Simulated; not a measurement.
# Y2Au, r2SCAN: a self-consistent calculation at fixed positions

Program: an electronic-structure code (development build), plane waves with its own PAW datasets. The cell is a known structure type with other elements put in, then strained and with its atoms displaced. It was generated, and needn't be a real material.

## Input

Lengths are in Å, energies in eV and positions fractional. Keys for the starting density, mixing and convergence are left out.

```yaml
crystal:
  lattice:
    - [0.008849, 3.650746, 0.019142]
    - [3.687146, 0.008849, 0.00525]
    - [1.838771, 1.796159, -6.428934]
  atoms:
    - { symbol: "Y", position: [0.318957, 0.396238, 0.34264] }
    - { symbol: "Y", position: [0.666516, 0.607447, 0.641049] }
    - { symbol: Au, position: [0.029455, 0.025807, 0.979476] }
kpoints:
  mp_grid: { grid: [5, 5, 3], shift: [0.5, 0.5, 0.0] }
magnetization:
  spin_polarized: false
scf:
  occupations: { method: fermi_dirac, width: 0.1398 }
  lower_state_search: "off"
hamiltonian:
  pseudopotentials: { kind: paw }
  xc: r2scan
basis:
  ecutwfc: 500
```

## Result

- Free energy: -20883.0275 eV per cell, -6961.0092 eV per atom (its zero depends on the PAW datasets)
- Energy extrapolated to zero smearing: -20882.9214 eV per cell
- Valence electrons: 41
- k-points at the start of the run: 38
- Spin: not polarised

Electrons near each atom are the smooth valence density's integral over a sphere (radii in Å: Y 1.40, Au 1.40). The spheres may overlap, only waves up to 11 Å⁻¹ are summed, and the values aren't ionic charges.

| Atom | Electrons |
|---|---|
| Y 1 | 8.88 |
| Y 2 | 8.89 |
| Au 3 | 17.73 |

Long-wave Fourier components of the smooth valence density, as its integral over the cell times exp(-iG·r), in electrons:

| h k l | d, Å | Re | Im |
|---|---|---|---|
| 0 0 1 | 6.441 | 6.14 | 1.65 |
| 0 1 0 | 3.547 | 3.59 | -2.07 |
| 0 1 1 | 3.542 | 13.0 | -0.48 |
| 1 0 0 | 3.522 | 7.54 | -2.72 |
| 1 0 1 | 3.503 | 7.96 | -1.29 |
| 0 0 2 | 3.220 | 8.79 | 2.86 |
| 0 1 -1 | 2.801 | 19.7 | -3.74 |
| 1 0 -1 | 2.796 | 19.8 | -3.45 |
| 0 1 2 | 2.793 | 18.7 | 1.76 |
| 1 0 2 | 2.767 | 20.0 | 2.16 |
| 1 1 1 | 2.600 | 17.6 | -1.54 |
| 1 -1 0 | 2.588 | 17.9 | 0.21 |
| 1 1 0 | 2.419 | 7.40 | -3.22 |
| 1 -1 -1 | 2.406 | 2.42 | -1.44 |

This state isn't known to be the ground state.
